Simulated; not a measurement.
# O4Ag2Cu2, PBE +U: a self-consistent calculation at fixed positions

Program: an electronic-structure code (development build), plane waves with its own PAW datasets. The cell matches entry 1509289 of the Crystallography Open Database, at 1.038 times its volume per atom.

## Input

Lengths are in Å, energies in eV and positions fractional. Keys for the starting density, mixing and convergence are left out.

```yaml
crystal:
  lattice:
    - [3.07595765, 1.4220406, 0.0]
    - [6.15191531, -2.8440812, 0.0]
    - [1.83630966, 0.0, -5.6559427]
  atoms:
    - { symbol: O, position: [0.1457, 0.07285, 0.301] }
    - { symbol: O, position: [0.1457, 0.57285, 0.301] }
    - { symbol: O, position: [0.8543, 0.42715, 0.699] }
    - { symbol: O, position: [0.8543, 0.92715, 0.699] }
    - { symbol: Ag, position: [0.0, 0.0, 0.0] }
    - { symbol: Ag, position: [0.0, 0.5, 0.0] }
    - { symbol: Cu, position: [0.5, 0.25, 0.5] }
    - { symbol: Cu, position: [0.5, 0.75, 0.5] }
kpoints:
  mp_grid: { grid: [7, 4, 3], shift: [0.5, 0.5, 0.0] }
magnetization:
  spin_polarized: true
scf:
  occupations: { method: fermi_dirac }
hamiltonian:
  pseudopotentials: { kind: paw }
  xc: pbe
  hubbard:
    projectors: all-electron-ortho-atomic
    sites: [{ species: Cu, l: d, u_eff: 1.17 }]
basis:
  ecutwfc: 420
```

## Result

- Free energy: -30693.3395 eV per cell, -3836.6674 eV per atom (its zero depends on the PAW datasets)
- Energy extrapolated to zero smearing: -30693.3019 eV per cell
- Valence electrons: 100
- k-points at the start of the run: 42
- Spin: collinear, with every site's spin moment under 0.01 μB

Electrons near each atom are the smooth valence density's integral over a sphere (radii in Å: O 0.95, Ag 1.40, Cu 1.40). The spheres may overlap, only waves up to 11 Å⁻¹ are summed, and the values aren't ionic charges.

| Atom | Electrons |
|---|---|
| O 1 | 5.57 |
| O 2 | 5.57 |
| O 3 | 5.57 |
| O 4 | 5.57 |
| Ag 5 | 17.91 |
| Ag 6 | 17.91 |
| Cu 7 | 19.37 |
| Cu 8 | 19.37 |

Long-wave Fourier components of the smooth valence density, as its integral over the cell times exp(-iG·r), in electrons:

| h k l | d, Å | Re | Im |
|---|---|---|---|
| 0 0 1 | 5.656 | -8.26 | 0.00 |
| 1 2 1 | 3.005 | -18.2 | 0.00 |
| 1 2 0 | 2.926 | 48.7 | 0.00 |
| 0 0 2 | 2.828 | 38.6 | 0.00 |
| 0 2 0 | 2.558 | 4.97 | 0.00 |
| 1 0 0 | 2.558 | 4.97 | 0.00 |
| 0 2 1 | 2.459 | 33.2 | 0.00 |
| 1 0 1 | 2.459 | 33.2 | 0.00 |
| 1 2 2 | 2.445 | 59.0 | 0.00 |
| 1 2 -1 | 2.322 | 9.14 | 0.00 |
| 0 2 -1 | 2.221 | 51.4 | 0.00 |
| 1 0 -1 | 2.221 | 51.4 | 0.00 |
| 0 2 2 | 2.039 | -5.90 | 0.00 |
| 1 0 2 | 2.039 | -5.90 | 0.00 |

This state isn't known to be the ground state.
